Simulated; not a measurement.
# HgSb2O6, ωPBEh: a self-consistent calculation at fixed positions

Program: an electronic-structure code (development build), plane waves with its own PAW datasets. The cell is a known structure type with other elements put in, at an estimated volume. It was generated, and needn't be a real material.

## Input

Lengths are in Å, energies in eV and positions fractional. Keys for the starting density, mixing and convergence are left out.

```yaml
crystal:
  lattice:
    - [5.086452, 0.0, 0.0]
    - [-2.543226, 4.405, 0.0]
    - [0.0, 0.0, 5.228132]
  atoms:
    - { symbol: Hg, position: [0.0, 0.0, 0.0] }
    - { symbol: Sb, position: [0.3333, 0.6667, 0.5] }
    - { symbol: Sb, position: [0.6667, 0.3333, 0.5] }
    - { symbol: O, position: [0.38, 0.0, 0.2955] }
    - { symbol: O, position: [0.0, 0.38, 0.2955] }
    - { symbol: O, position: [0.62, 0.62, 0.2955] }
    - { symbol: O, position: [0.0, 0.62, 0.7045] }
    - { symbol: O, position: [0.62, 0.0, 0.7045] }
    - { symbol: O, position: [0.38, 0.38, 0.7045] }
kpoints:
  mp_grid: { grid: [3, 3, 2], shift: [0, 0, 0] }
magnetization:
  spin_polarized: false
scf:
  occupations: { method: gaussian, width: 0.2108 }
hamiltonian:
  pseudopotentials: { kind: paw }
  xc: wpbeh
basis:
  ecutwfc: 420
```

## Result

The hybrid ran on the mesh above. Its free energy and density were then corrected to a 4×4×4 mesh, by adding the change that a PBE run showed between the two meshes.

- Free energy: -30175.0031 eV per cell, -3352.7781 eV per atom (its zero depends on the PAW datasets)
- Valence electrons: 86
- k-points at the start of the run: 8
- Spin: not polarised

Electrons near each atom are the smooth valence density's integral over a sphere (radii in Å: Hg 1.40, Sb 1.40, O 0.95). The spheres may overlap, only waves up to 11 Å⁻¹ are summed, and the values aren't ionic charges.

| Atom | Electrons |
|---|---|
| Hg 1 | 18.18 |
| Sb 2 | 14.61 |
| Sb 3 | 14.61 |
| O 4 | 5.87 |
| O 5 | 5.87 |
| O 6 | 5.87 |
| O 7 | 5.87 |
| O 8 | 5.87 |
| O 9 | 5.87 |

Long-wave Fourier components of the smooth valence density, as its integral over the cell times exp(-iG·r), in electrons:

| h k l | d, Å | Re | Im |
|---|---|---|---|
| 0 0 1 | 5.228 | -16.5 | 0.00 |
| 1 0 0 | 4.405 | -0.27 | 0.00 |
| 0 1 0 | 4.405 | -0.27 | 0.00 |
| 1 -1 0 | 4.405 | -0.28 | 0.00 |
| 0 1 1 | 3.369 | 24.2 | 0.00 |
| 0 1 -1 | 3.369 | 24.2 | 0.00 |
| 1 0 1 | 3.369 | 24.2 | 0.00 |
| 1 0 -1 | 3.369 | 24.2 | 0.00 |
| 1 -1 1 | 3.369 | 24.2 | 0.00 |
| 1 -1 -1 | 3.369 | 24.2 | 0.00 |
| 0 0 2 | 2.614 | 6.13 | 0.00 |
| 1 1 0 | 2.543 | 14.7 | 0.00 |
| 1 -2 0 | 2.543 | 14.7 | 0.00 |
| 2 -1 0 | 2.543 | 14.7 | 0.00 |

This state isn't known to be the ground state.
